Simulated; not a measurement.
# SLiO4, PBE: a self-consistent calculation at fixed positions

Program: an electronic-structure code (development build), plane waves with its own PAW datasets. The cell is a known structure type with other elements put in, at an estimated volume. It was generated, and needn't be a real material.

## Input

Lengths are in Å, energies in eV and positions fractional. Keys for the starting density, mixing and convergence are left out.

```yaml
crystal:
  lattice:
    - [0.0, 4.541286, 0.0]
    - [4.541286, 0.0, 0.0]
    - [2.270643, 2.270643, -3.489407]
  atoms:
    - { symbol: S, position: [0.0, 0.0, 0.0] }
    - { symbol: Li, position: [0.75, 0.25, 0.5] }
    - { symbol: O, position: [0.364, 0.002, 0.74] }
    - { symbol: O, position: [0.998, 0.104, 0.26] }
    - { symbol: O, position: [0.896, 0.258, 0.74] }
    - { symbol: O, position: [0.742, 0.636, 0.26] }
kpoints:
  mp_grid: { grid: [5, 5, 5], shift: [0.0, 0.0, 0.0] }
magnetization:
  spin_polarized: false
scf:
  occupations: { method: fermi_dirac }
  lower_state_search: "off"
hamiltonian:
  pseudopotentials: { kind: paw }
  xc: pbe
basis:
  ecutwfc: 420
```

## Result

- Free energy: -3372.5889 eV per cell, -562.0982 eV per atom (its zero depends on the PAW datasets)
- Energy extrapolated to zero smearing: -3372.4733 eV per cell
- Valence electrons: 33
- k-points at the start of the run: 21
- Spin: not polarised

Electrons near each atom are the smooth valence density's integral over a sphere (radii in Å: S 1.32, Li 1.40, O 0.95). The spheres may overlap, only waves up to 11 Å⁻¹ are summed, and the values aren't ionic charges.

| Atom | Electrons |
|---|---|
| S 1 | 9.45 |
| Li 2 | 8.09 |
| O 3 | 5.86 |
| O 4 | 5.86 |
| O 5 | 5.86 |
| O 6 | 5.86 |

Long-wave Fourier components of the smooth valence density, as its integral over the cell times exp(-iG·r), in electrons:

| h k l | d, Å | Re | Im |
|---|---|---|---|
| 0 1 0 | 3.806 | 8.52 | -6.45 |
| 0 1 1 | 3.806 | 8.52 | 6.45 |
| 1 0 0 | 3.806 | 8.52 | 6.45 |
| 1 0 1 | 3.806 | 8.52 | -6.45 |
| 0 0 1 | 3.489 | -0.46 | 0.00 |
| 1 1 1 | 3.211 | 1.78 | 0.00 |
| 1 -1 0 | 3.211 | 1.78 | 0.00 |
| 1 1 0 | 2.363 | 2.96 | -10.5 |
| 1 1 2 | 2.363 | 2.96 | 10.5 |
| 1 -1 1 | 2.363 | 2.96 | -10.5 |
| 1 -1 -1 | 2.363 | 2.96 | 10.5 |
| 0 2 1 | 2.271 | -4.22 | 0.00 |
| 2 0 1 | 2.271 | -4.22 | 0.00 |
| 0 1 2 | 2.070 | -3.01 | 0.87 |

This state isn't known to be the ground state.
